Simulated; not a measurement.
# MoCl6K2, PBE: a self-consistent calculation at fixed positions

Program: an electronic-structure code (development build), plane waves with its own PAW datasets. The cell is strained, with displaced atoms. It was generated, and needn't be a real material.

## Input

Lengths are in Å, energies in eV and positions fractional. Keys for the starting density, mixing and convergence are left out.

```yaml
crystal:
  lattice:
    - [-0.008443, 4.957701, 4.997985]
    - [4.812265, -0.025803, 5.015345]
    - [4.892181, 5.054978, -0.105719]
  atoms:
    - { symbol: Mo, position: [0.998656, 0.012112, 0.005531] }
    - { symbol: Cl, position: [0.773083, 0.225571, 0.24752] }
    - { symbol: Cl, position: [0.240299, 0.747053, 0.239911] }
    - { symbol: Cl, position: [0.234963, 0.766235, 0.764003] }
    - { symbol: Cl, position: [0.771784, 0.238425, 0.765528] }
    - { symbol: Cl, position: [0.2342, 0.240347, 0.752043] }
    - { symbol: Cl, position: [0.797911, 0.755497, 0.220586] }
    - { symbol: K, position: [0.246146, 0.255206, 0.24967] }
    - { symbol: K, position: [0.734298, 0.751578, 0.761091] }
kpoints:
  mp_grid: { grid: [3, 3, 3], shift: [0.0, 0.5, 0.0] }
magnetization:
  spin_polarized: false
scf:
  occupations: { method: fermi_dirac }
  lower_state_search: "off"
hamiltonian:
  pseudopotentials: { kind: paw }
  xc: pbe
basis:
  ecutwfc: 420
```

## Result

- Free energy: -14520.6009 eV per cell, -1613.4001 eV per atom (its zero depends on the PAW datasets)
- Energy extrapolated to zero smearing: -14520.4446 eV per cell
- Valence electrons: 74
- k-points at the start of the run: 14
- Spin: not polarised

Electrons near each atom are the smooth valence density's integral over a sphere (radii in Å: Mo 1.40, Cl 1.28, K 1.40). The spheres may overlap, only waves up to 11 Å⁻¹ are summed, and the values aren't ionic charges.

| Atom | Electrons |
|---|---|
| Mo 1 | 12.84 |
| Cl 2 | 6.32 |
| Cl 3 | 6.25 |
| Cl 4 | 6.26 |
| Cl 5 | 6.26 |
| Cl 6 | 6.26 |
| Cl 7 | 6.28 |
| K 8 | 7.78 |
| K 9 | 7.78 |

Long-wave Fourier components of the smooth valence density, as its integral over the cell times exp(-iG·r), in electrons:

| h k l | d, Å | Re | Im |
|---|---|---|---|
| 0 0 1 | 5.854 | 14.8 | -0.31 |
| 0 1 0 | 5.728 | 13.6 | -0.72 |
| 1 0 0 | 5.706 | 15.8 | -0.33 |
| 1 1 1 | 5.693 | 15.8 | -1.15 |
| 1 1 0 | 5.058 | 8.47 | -0.27 |
| 1 0 1 | 5.018 | 8.13 | -0.91 |
| 0 1 1 | 4.856 | 8.01 | 1.05 |
| 0 1 -1 | 3.606 | 11.8 | 0.39 |
| 1 0 -1 | 3.534 | 12.2 | 2.75 |
| 2 1 1 | 3.520 | 12.3 | 0.66 |
| 1 1 2 | 3.514 | 11.8 | 0.01 |
| 1 2 1 | 3.472 | 11.6 | -1.44 |
| 1 -1 0 | 3.465 | 11.7 | 1.87 |
| 1 1 -1 | 3.076 | 4.86 | 0.15 |

This state isn't known to be the ground state.
